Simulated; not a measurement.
# CaInB2F6, a composed functional: a self-consistent calculation at fixed positions

Program: an electronic-structure code (development build), plane waves with its own PAW datasets. The cell is a known structure type with other elements put in, at an estimated volume, with no exact symmetry. It was generated, and needn't be a real material.

## Input

Lengths are in Å, energies in eV and positions fractional. Keys for the starting density, mixing and convergence are left out.

```yaml
crystal:
  lattice:
    - [2.57902483, 4.51841334, -0.02087077]
    - [-2.50404876, 4.47512507, 0.06925599]
    - [-2.62848086, 1.5080969, 5.73169385]
  atoms:
    - { symbol: Ca, position: [0.968062, 0.026678, 0.947473] }
    - { symbol: In, position: [0.543317, 0.97615, 0.506692] }
    - { symbol: B, position: [0.24251, 0.516609, 0.714302] }
    - { symbol: B, position: [0.75146, 0.507757, 0.269835] }
    - { symbol: F, position: [0.50912, 0.255705, 0.701947] }
    - { symbol: F, position: [0.291836, 0.80153, 0.7119] }
    - { symbol: F, position: [0.94905, 0.50913, 0.74515] }
    - { symbol: F, position: [0.519431, 0.811202, 0.257631] }
    - { symbol: F, position: [0.693635, 0.253205, 0.273901] }
    - { symbol: F, position: [0.070392, 0.45986, 0.299668] }
kpoints:
  mp_grid: { grid: [4, 5, 3], shift: [0.5, 0.0, 0.0] }
magnetization:
  spin_polarized: false
scf:
  occupations: { method: cold, width: 0.0382 }
  lower_state_search: "off"
hamiltonian:
  pseudopotentials: { kind: paw }
  xc: { exchange: { rpw86: 0.59, pbe: 0.41 }, correlation: lda }
basis:
  ecutwfc: 420
```

## Result

- Free energy: -12778.8857 eV per cell, -1277.8886 eV per atom (its zero depends on the PAW datasets)
- Energy extrapolated to zero smearing: -12778.8854 eV per cell
- Valence electrons: 71
- k-points at the start of the run: 30
- Spin: not polarised

Electrons near each atom are the smooth valence density's integral over a sphere (radii in Å: Ca 1.40, In 1.40, B 1.15, F 0.96). The spheres may overlap, only waves up to 11 Å⁻¹ are summed, and the values aren't ionic charges.

| Atom | Electrons |
|---|---|
| Ca 1 | 8.47 |
| In 2 | 11.81 |
| B 3 | 4.06 |
| B 4 | 4.49 |
| F 5 | 6.90 |
| F 6 | 6.79 |
| F 7 | 6.83 |
| F 8 | 6.89 |
| F 9 | 6.83 |
| F 10 | 6.78 |

Long-wave Fourier components of the smooth valence density, as its integral over the cell times exp(-iG·r), in electrons:

| h k l | d, Å | Re | Im |
|---|---|---|---|
| 0 0 1 | 5.676 | -10.8 | 2.98 |
| 1 1 0 | 4.335 | -6.02 | 0.43 |
| 0 1 1 | 4.289 | -2.71 | 0.62 |
| 1 0 0 | 4.284 | -6.69 | 4.16 |
| 1 1 1 | 3.994 | 8.76 | 2.10 |
| 1 0 -1 | 3.990 | 5.77 | -2.97 |
| 0 1 0 | 3.846 | 4.12 | -1.27 |
| 0 1 2 | 3.113 | 22.9 | 0.94 |
| 1 1 -1 | 3.074 | 18.2 | -6.21 |
| 1 0 1 | 3.040 | 21.8 | 2.96 |
| 0 0 2 | 2.838 | -19.0 | 1.91 |
| 1 0 -2 | 2.740 | 4.09 | -6.91 |
| 1 1 2 | 2.729 | 1.25 | 2.93 |
| 0 1 -1 | 2.645 | 0.88 | -1.82 |

This state isn't known to be the ground state.
